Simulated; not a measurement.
# Mn2O4, r2SCAN +U: a self-consistent calculation at fixed positions

Program: an electronic-structure code (development build), plane waves with its own PAW datasets. The cell is a known structure type with other elements put in, at an estimated volume. It was generated, and needn't be a real material.

## Input

Lengths are in Å, energies in eV and positions fractional. Keys for the starting density, mixing and convergence are left out.

```yaml
crystal:
  lattice:
    - [4.41175151, 0.0, 0.0]
    - [0.0, 4.41175151, 0.0]
    - [0.0, 0.0, 2.90007225]
  atoms:
    - { symbol: Mn, position: [0.0, 0.0, 0.0], spin: -2.33 }
    - { symbol: Mn, position: [0.5, 0.5, 0.5], spin: -2.33 }
    - { symbol: O, position: [0.304, 0.304, 0.0] }
    - { symbol: O, position: [0.696, 0.696, 0.0] }
    - { symbol: O, position: [0.804, 0.196, 0.5] }
    - { symbol: O, position: [0.196, 0.804, 0.5] }
kpoints:
  mp_grid: { grid: [4, 4, 6], shift: [0.0, 0.0, 0.0] }
magnetization:
  spin_polarized: true
scf:
  occupations: { method: fermi_dirac, width: 0.0411 }
  lower_state_search: "off"
hamiltonian:
  pseudopotentials: { kind: paw }
  xc: r2scan
  hubbard:
    projectors: all-electron-ortho-atomic
    sites: [{ species: Mn, l: d, u_eff: 4.16 }]
basis:
  ecutwfc: 500
```

## Result

- Free energy: -10078.5878 eV per cell, -1679.7646 eV per atom (its zero depends on the PAW datasets)
- Valence electrons: 54
- Spin: collinear
- Total spin moment of the cell: about -6.0 μB

Electrons near each atom are the smooth valence density's integral over a sphere (radii in Å: Mn 1.40, O 0.95). The spheres may overlap, only waves up to 11 Å⁻¹ are summed, and the values aren't ionic charges. The spin moments are the program's own, from other spheres that don't overlap.

| Atom | Electrons | Spin moment, μB |
|---|---|---|
| Mn 1 | 15.70 | -2.84 |
| Mn 2 | 15.70 | -2.84 |
| O 3 | 5.78 | 0.12 |
| O 4 | 5.78 | 0.12 |
| O 5 | 5.78 | 0.12 |
| O 6 | 5.78 | 0.12 |

Long-wave Fourier components of the smooth valence density, as its integral over the cell times exp(-iG·r), in electrons:

| h k l | d, Å | Re | Im |
|---|---|---|---|
| 1 1 0 | 3.120 | 22.6 | 0.00 |
| 1 -1 0 | 3.120 | 22.6 | 0.00 |
| 0 1 1 | 2.423 | 12.5 | 0.00 |
| 0 1 -1 | 2.423 | 12.5 | 0.00 |
| 1 0 1 | 2.423 | 12.5 | 0.00 |
| 1 0 -1 | 2.423 | 12.5 | 0.00 |
| 0 2 0 | 2.206 | 5.68 | 0.00 |
| 2 0 0 | 2.206 | 5.68 | 0.00 |
| 1 1 1 | 2.124 | -11.7 | 0.00 |
| 1 1 -1 | 2.124 | -11.7 | 0.00 |
| 1 -1 1 | 2.124 | 11.7 | 0.00 |
| 1 -1 -1 | 2.124 | 11.7 | 0.00 |
| 1 2 0 | 1.973 | 7.10 | 0.00 |
| 1 -2 0 | 1.973 | -7.10 | 0.00 |

This state isn't known to be the ground state.
